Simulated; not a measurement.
# CuLuO2, a composed functional: a self-consistent calculation at fixed positions

Program: an electronic-structure code (development build), plane waves with its own PAW datasets. The cell is a known structure type with other elements put in, at an estimated volume. It was generated, and needn't be a real material.

## Input

Lengths are in Å, energies in eV and positions fractional. Keys for the starting density, mixing and convergence are left out.

```yaml
crystal:
  lattice:
    - [2.94701015, 0.0, 0.0]
    - [-1.47350457, 2.55218822, 0.0]
    - [0.0, -1.70145612, 5.53286409]
  atoms:
    - { symbol: Cu, position: [0.0, 0.0, 0.0] }
    - { symbol: Lu, position: [0.5, 0.0, 0.5] }
    - { symbol: O, position: [0.223, 0.446, 0.669] }
    - { symbol: O, position: [0.777, 0.554, 0.331] }
kpoints:
  mp_grid: { grid: [7, 7, 3], shift: [0.0, 0.0, 0.0] }
magnetization:
  spin_polarized: false
scf:
  occupations: { method: cold, width: 0.0838 }
  lower_state_search: "off"
hamiltonian:
  pseudopotentials: { kind: paw }
  xc:
    exchange: { pbe: { weight: 1.0, kappa: 1.295, mu: 0.1974 } }
    correlation: { pbe: { weight: 1.0, beta: 0.05 } }
basis:
  ecutwfc: 420
```

## Result

- Free energy: -22478.3132 eV per cell, -5619.5783 eV per atom (its zero depends on the PAW datasets)
- Energy extrapolated to zero smearing: -22478.3135 eV per cell
- Valence electrons: 56
- k-points at the start of the run: 44
- Spin: not polarised

Electrons near each atom are the smooth valence density's integral over a sphere (radii in Å: Cu 1.40, Lu 1.40, O 0.95). The spheres may overlap, only waves up to 11 Å⁻¹ are summed, and the values aren't ionic charges.

| Atom | Electrons |
|---|---|
| Cu 1 | 18.12 |
| Lu 2 | 24.95 |
| O 3 | 5.96 |
| O 4 | 5.96 |

Long-wave Fourier components of the smooth valence density, as the integral over the cell of the density times exp(-iG·r), in electrons:

| h k l | d, Å | Re | Im |
|---|---|---|---|
| 0 0 1 | 5.533 | -10.1 | 0.00 |
| 0 0 2 | 2.766 | 26.1 | 0.00 |
| 0 1 -1 | 2.522 | -0.73 | 0.00 |
| 1 0 0 | 2.522 | -0.73 | 0.00 |
| 1 -1 0 | 2.522 | -0.73 | 0.00 |
| 0 1 0 | 2.439 | 20.9 | 0.00 |
| 1 0 -1 | 2.439 | 20.9 | 0.00 |
| 1 -1 1 | 2.439 | 20.9 | 0.00 |
| 0 1 -2 | 2.174 | 31.2 | 0.00 |
| 1 0 1 | 2.174 | 31.2 | 0.00 |
| 1 -1 -1 | 2.174 | 31.2 | 0.00 |
| 0 1 1 | 2.023 | 3.58 | 0.00 |
| 1 0 -2 | 2.023 | 3.58 | 0.00 |
| 1 -1 2 | 2.023 | 3.58 | 0.00 |

This state isn't known to be the ground state.
